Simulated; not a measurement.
# Mg4Zn8, a composed functional: a self-consistent calculation at fixed positions

Program: an electronic-structure code (development build), plane waves with its own PAW datasets. The cell is strained, with displaced atoms. It was generated, and needn't be a real material.

## Input

Lengths are in Å, energies in eV and positions fractional. Keys for the starting density, mixing and convergence are left out.

```yaml
crystal:
  lattice:
    - [2.668639, 4.581681, -0.014782]
    - [-2.559907, 4.518905, -0.014966]
    - [0.000303, -0.028281, 8.582596]
  atoms:
    - { symbol: Mg, position: [0.346782, 0.319718, 0.067172] }
    - { symbol: Mg, position: [0.674977, 0.664139, 0.560098] }
    - { symbol: Mg, position: [0.351191, 0.327519, 0.436822] }
    - { symbol: Mg, position: [0.661778, 0.678164, 0.925562] }
    - { symbol: Zn, position: [0.994497, 0.006785, 0.007521] }
    - { symbol: Zn, position: [0.985311, 0.004833, 0.492211] }
    - { symbol: Zn, position: [0.340479, 0.828123, 0.259472] }
    - { symbol: Zn, position: [0.175084, 0.175401, 0.748466] }
    - { symbol: Zn, position: [0.823184, 0.346434, 0.251681] }
    - { symbol: Zn, position: [0.664823, 0.166262, 0.742758] }
    - { symbol: Zn, position: [0.817323, 0.835914, 0.259123] }
    - { symbol: Zn, position: [0.175118, 0.659266, 0.742677] }
kpoints:
  mp_grid: { grid: [4, 4, 2], shift: [0.0, 0.5, 0.0] }
magnetization:
  spin_polarized: false
scf:
  occupations: { method: fermi_dirac, width: 0.019 }
  lower_state_search: "off"
hamiltonian:
  pseudopotentials: { kind: paw }
  xc: { exchange: rpw86, correlation: pbe }
basis:
  ecutwfc: 420
```

## Result

- Free energy: -34522.7008 eV per cell, -2876.8917 eV per atom (its zero depends on the PAW datasets)
- Energy extrapolated to zero smearing: -34522.6986 eV per cell
- Valence electrons: 136
- k-points at the start of the run: 16
- Spin: not polarised

Electrons near each atom are the smooth valence density's integral over a sphere (radii in Å: Mg 1.40, Zn 1.40). The spheres may overlap, only waves up to 11 Å⁻¹ are summed, and the values aren't ionic charges.

| Atom | Electrons |
|---|---|
| Mg 1 | 8.90 |
| Mg 2 | 8.94 |
| Mg 3 | 8.93 |
| Mg 4 | 8.91 |
| Zn 5 | 11.29 |
| Zn 6 | 11.42 |
| Zn 7 | 11.38 |
| Zn 8 | 11.32 |
| Zn 9 | 11.42 |
| Zn 10 | 11.36 |
| Zn 11 | 11.39 |
| Zn 12 | 11.37 |

Long-wave Fourier components of the smooth valence density, as its integral over the cell times exp(-iG·r), in electrons:

| h k l | d, Å | Re | Im |
|---|---|---|---|
| 0 0 1 | 8.582 | -3.05 | -0.86 |
| 1 0 0 | 4.580 | 9.55 | 2.69 |
| 1 1 0 | 4.549 | 11.7 | 1.19 |
| 0 1 0 | 4.486 | 13.2 | -0.97 |
| 0 0 2 | 4.291 | -17.7 | 1.25 |
| 1 0 -1 | 4.046 | -7.64 | -1.51 |
| 1 0 1 | 4.035 | 7.41 | -0.86 |
| 1 1 -1 | 4.030 | 6.09 | 0.15 |
| 1 1 1 | 4.009 | -7.50 | -2.75 |
| 0 1 -1 | 3.982 | -5.65 | 0.20 |
| 0 1 1 | 3.970 | 6.73 | -2.15 |
| 1 0 -2 | 3.136 | 1.93 | 1.91 |
| 1 1 -2 | 3.132 | -1.50 | 1.79 |
| 1 0 2 | 3.127 | -0.56 | 0.17 |

This state isn't known to be the ground state.
